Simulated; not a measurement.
# LaH, a composed functional: a self-consistent calculation at fixed positions

Program: an electronic-structure code (development build), plane waves with its own PAW datasets. The cell is a known structure type with other elements put in, then strained and with its atoms displaced. It was generated, and needn't be a real material.

## Input

Lengths are in Å, energies in eV and positions fractional. Keys for the starting density, mixing and convergence are left out.

```yaml
crystal:
  lattice:
    - [-0.019551, 2.437318, 2.448534]
    - [2.4454, -0.015508, 2.444491]
    - [2.458646, 2.446521, -0.028754]
  atoms:
    - { symbol: La, position: [0.995243, 0.003486, 0.998664] }
    - { symbol: H, position: [0.500758, 0.485447, 0.497335] }
kpoints:
  mp_grid: { grid: [6, 6, 6], shift: [0.0, 0.0, 0.0] }
magnetization:
  spin_polarized: false
scf:
  occupations: { method: fermi_dirac }
  lower_state_search: "off"
hamiltonian:
  pseudopotentials: { kind: paw }
  xc: { exchange: rpw86, correlation: pbe }
basis:
  ecutwfc: 420
```

## Result

- Free energy: -6323.3736 eV per cell, -3161.6868 eV per atom (its zero depends on the PAW datasets)
- Energy extrapolated to zero smearing: -6323.3607 eV per cell
- Valence electrons: 12
- k-points at the start of the run: 112
- Spin: not polarised

Electrons near each atom are the smooth valence density's integral over a sphere (radii in Å: La 1.40, H 0.66). The spheres may overlap, only waves up to 11 Å⁻¹ are summed, and the values aren't ionic charges.

| Atom | Electrons |
|---|---|
| La 1 | 8.48 |
| H 2 | 0.71 |

Long-wave Fourier components of the smooth valence density, as its integral over the cell times exp(-iG·r), in electrons:

| h k l | d, Å | Re | Im |
|---|---|---|---|
| 0 0 1 | 2.857 | 2.97 | 0.02 |
| 1 0 0 | 2.843 | 2.94 | 0.11 |
| 0 1 0 | 2.837 | 2.92 | -0.15 |
| 1 1 1 | 2.813 | 2.87 | -0.02 |
| 0 1 1 | 2.462 | 3.21 | 0.04 |
| 1 1 0 | 2.461 | 3.21 | 0.08 |
| 1 0 1 | 2.450 | 3.18 | 0.10 |
| 1 0 -1 | 1.752 | 1.15 | 0.01 |
| 0 1 -1 | 1.745 | 1.12 | 0.01 |
| 1 -1 0 | 1.739 | 1.10 | 0.00 |
| 1 1 2 | 1.734 | 1.09 | 0.06 |
| 1 2 1 | 1.729 | 1.07 | 0.07 |
| 2 1 1 | 1.727 | 1.07 | 0.07 |
| 1 1 -1 | 1.492 | -0.22 | -0.02 |

This state isn't known to be the ground state.
